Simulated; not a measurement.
# Cr4As2, RPBE with spin-orbit coupling: a self-consistent calculation at fixed positions

Program: an electronic-structure code (development build), plane waves with its own PAW datasets. The cell is a known structure type with other elements put in, at an estimated volume. It was generated, and needn't be a real material.

## Input

Lengths are in Å, energies in eV and positions fractional. Keys for the starting density, mixing and convergence are left out.

```yaml
crystal:
  lattice:
    - [0.0, 4.47322638, 0.0]
    - [4.47322638, 0.0, 0.0]
    - [2.23661319, 2.23661319, -4.75685413]
  atoms:
    - { symbol: Cr, position: [0.39, 0.14, 0.72], spin: 3, spin_axis: [0.39153, 0.39153, -0.83271] }
    - { symbol: Cr, position: [0.14, 0.39, 0.22], spin: -3, spin_axis: [0.39153, 0.39153, -0.83271] }
    - { symbol: Cr, position: [0.61, 0.86, 0.28], spin: 3, spin_axis: [0.39153, 0.39153, -0.83271] }
    - { symbol: Cr, position: [0.86, 0.61, 0.78], spin: -3, spin_axis: [0.39153, 0.39153, -0.83271] }
    - { symbol: As, position: [0.625, 0.375, 0.25] }
    - { symbol: As, position: [0.375, 0.625, 0.75] }
kpoints:
  mp_grid: { grid: [5, 5, 4], shift: [0.5, 0.5, 0.5] }
magnetization:
  noncollinear: true
  spin_orbit: true
scf:
  occupations: { method: gaussian, width: 0.1016 }
hamiltonian:
  pseudopotentials: { kind: paw_fr }
  xc: rpbe
basis:
  ecutwfc: 420
```

## Result

- Free energy: -23248.1188 eV per cell, -3874.6865 eV per atom (its zero depends on the PAW datasets)
- Energy extrapolated to zero smearing: -23248.1035 eV per cell
- Valence electrons: 86
- k-points at the start of the run: 30
- Spin: spinor wavefunctions
- Total spin moment of the cell: about (0.0, 0.0, 0.0) μB

Electrons near each atom are the smooth valence density's integral over a sphere (radii in Å: Cr 1.40, As 1.40). The spheres may overlap, only waves up to 11 Å⁻¹ are summed, and the values aren't ionic charges. The spin moments are the program's own, under a smooth weight round each atom that overlaps its neighbours', so an atom can show some of a neighbour's spin and they needn't add up to the total.

| Atom | Electrons | Spin moment (x, y, z), μB |
|---|---|---|
| Cr 1 | 13.66 | 1.48, 1.49, -0.81 |
| Cr 2 | 13.66 | -1.49, -1.48, 0.81 |
| Cr 3 | 13.66 | 1.48, 1.49, -0.81 |
| Cr 4 | 13.66 | -1.49, -1.48, 0.81 |
| As 5 | 15.25 | 0.00, 0.00, 0.00 |
| As 6 | 15.25 | 0.00, 0.00, 0.00 |

Long-wave Fourier components of the smooth valence density, as the integral over the cell of the density times exp(-iG·r), in electrons:

| h k l | d, Å | Re | Im |
|---|---|---|---|
| 0 1 0 | 4.048 | -19.7 | 0.00 |
| 0 1 1 | 4.048 | -19.7 | 0.00 |
| 1 0 0 | 4.048 | -19.7 | 0.00 |
| 1 0 1 | 4.048 | 19.7 | 0.00 |
| 1 1 0 | 2.634 | -15.1 | 0.00 |
| 1 1 2 | 2.634 | 15.1 | 0.00 |
| 1 -1 1 | 2.634 | 15.1 | 0.00 |
| 1 -1 -1 | 2.634 | -15.1 | 0.00 |
| 0 1 2 | 2.587 | 5.99 | 0.00 |
| 0 1 -1 | 2.587 | 5.99 | 0.00 |
| 1 0 2 | 2.587 | 5.99 | 0.00 |
| 1 0 -1 | 2.587 | -5.99 | 0.00 |
| 0 0 2 | 2.378 | -46.1 | 0.00 |
| 0 2 1 | 2.237 | 45.7 | 0.00 |

A later search on this cell and these settings reached a state 24 meV per atom lower, so the state above isn't the ground state.
